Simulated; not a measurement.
# Cd2Se4O10, PBE: a self-consistent calculation at fixed positions

Program: an electronic-structure code (development build), plane waves with its own PAW datasets. The cell is strained, with displaced atoms. It was generated, and needn't be a real material.

## Input

Lengths are in Å, energies in eV and positions fractional. Keys for the starting density, mixing and convergence are left out.

```yaml
crystal:
  lattice:
    - [3.94151, 5.583694, -0.003299]
    - [3.982848, -5.612999, 0.009736]
    - [2.912526, -0.004745, -5.156623]
  atoms:
    - { symbol: Cd, position: [0.585415, 0.411492, 0.77241] }
    - { symbol: Cd, position: [0.390829, 0.585199, 0.23464] }
    - { symbol: Se, position: [0.301694, 0.993666, 0.386896] }
    - { symbol: Se, position: [0.984593, 0.719084, 0.128929] }
    - { symbol: Se, position: [0.72252, 0.991488, 0.636394] }
    - { symbol: Se, position: [0.992941, 0.281886, 0.88161] }
    - { symbol: O, position: [0.492955, 0.931689, 0.276989] }
    - { symbol: O, position: [0.081246, 0.539455, 0.231353] }
    - { symbol: O, position: [0.522077, 0.070455, 0.722026] }
    - { symbol: O, position: [0.896302, 0.473667, 0.79901] }
    - { symbol: O, position: [0.404073, 0.275091, 0.177266] }
    - { symbol: O, position: [0.733884, 0.611586, 0.296074] }
    - { symbol: O, position: [0.618816, 0.737103, 0.775037] }
    - { symbol: O, position: [0.290683, 0.438027, 0.676571] }
    - { symbol: O, position: [0.085467, 0.931434, 0.257797] }
    - { symbol: O, position: [0.918831, 0.083737, 0.7402] }
kpoints:
  mp_grid: { grid: [3, 3, 4], shift: [0.5, 0.5, 0.0] }
magnetization:
  spin_polarized: false
scf:
  occupations: { method: fermi_dirac }
  lower_state_search: "off"
hamiltonian:
  pseudopotentials: { kind: paw }
  xc: pbe
basis:
  ecutwfc: 420
```

## Result

- Free energy: -44044.8187 eV per cell, -2752.8012 eV per atom (its zero depends on the PAW datasets)
- Energy extrapolated to zero smearing: -44044.8187 eV per cell
- Valence electrons: 164
- k-points at the start of the run: 19
- Spin: not polarised

Electrons near each atom are the smooth valence density's integral over a sphere (radii in Å: Cd 1.40, Se 1.40, O 0.95). The spheres may overlap, only waves up to 11 Å⁻¹ are summed, and the values aren't ionic charges.

| Atom | Electrons |
|---|---|
| Cd 1 | 18.84 |
| Cd 2 | 18.72 |
| Se 3 | 16.99 |
| Se 4 | 17.55 |
| Se 5 | 18.15 |
| Se 6 | 16.29 |
| O 7 | 5.94 |
| O 8 | 5.86 |
| O 9 | 5.80 |
| O 10 | 5.77 |
| O 11 | 5.78 |
| O 12 | 6.03 |
| O 13 | 6.05 |
| O 14 | 5.67 |
| O 15 | 5.74 |
| O 16 | 5.93 |

Long-wave Fourier components of the smooth valence density, as its integral over the cell times exp(-iG·r), in electrons:

| h k l | d, Å | Re | Im |
|---|---|---|---|
| 0 1 0 | 5.896 | -9.37 | 2.41 |
| 1 0 0 | 5.856 | -10.7 | 2.12 |
| 1 -1 0 | 5.598 | 3.24 | 1.07 |
| 0 0 1 | 5.159 | 3.23 | 0.54 |
| 0 1 1 | 5.074 | 14.6 | -2.16 |
| 1 0 1 | 5.059 | -23.7 | 0.87 |
| 1 1 1 | 3.882 | 6.38 | 3.20 |
| 1 -1 1 | 3.798 | -18.1 | 0.06 |
| 1 -1 -1 | 3.789 | 21.9 | -4.39 |
| 1 1 0 | 3.451 | 4.36 | 3.42 |
| 1 -2 0 | 3.293 | -21.9 | -0.85 |
| 2 -1 0 | 3.273 | -16.4 | 3.42 |
| 0 1 -1 | 3.264 | -58.4 | -4.10 |
| 1 0 -1 | 3.255 | 56.3 | 4.26 |

This state isn't known to be the ground state.
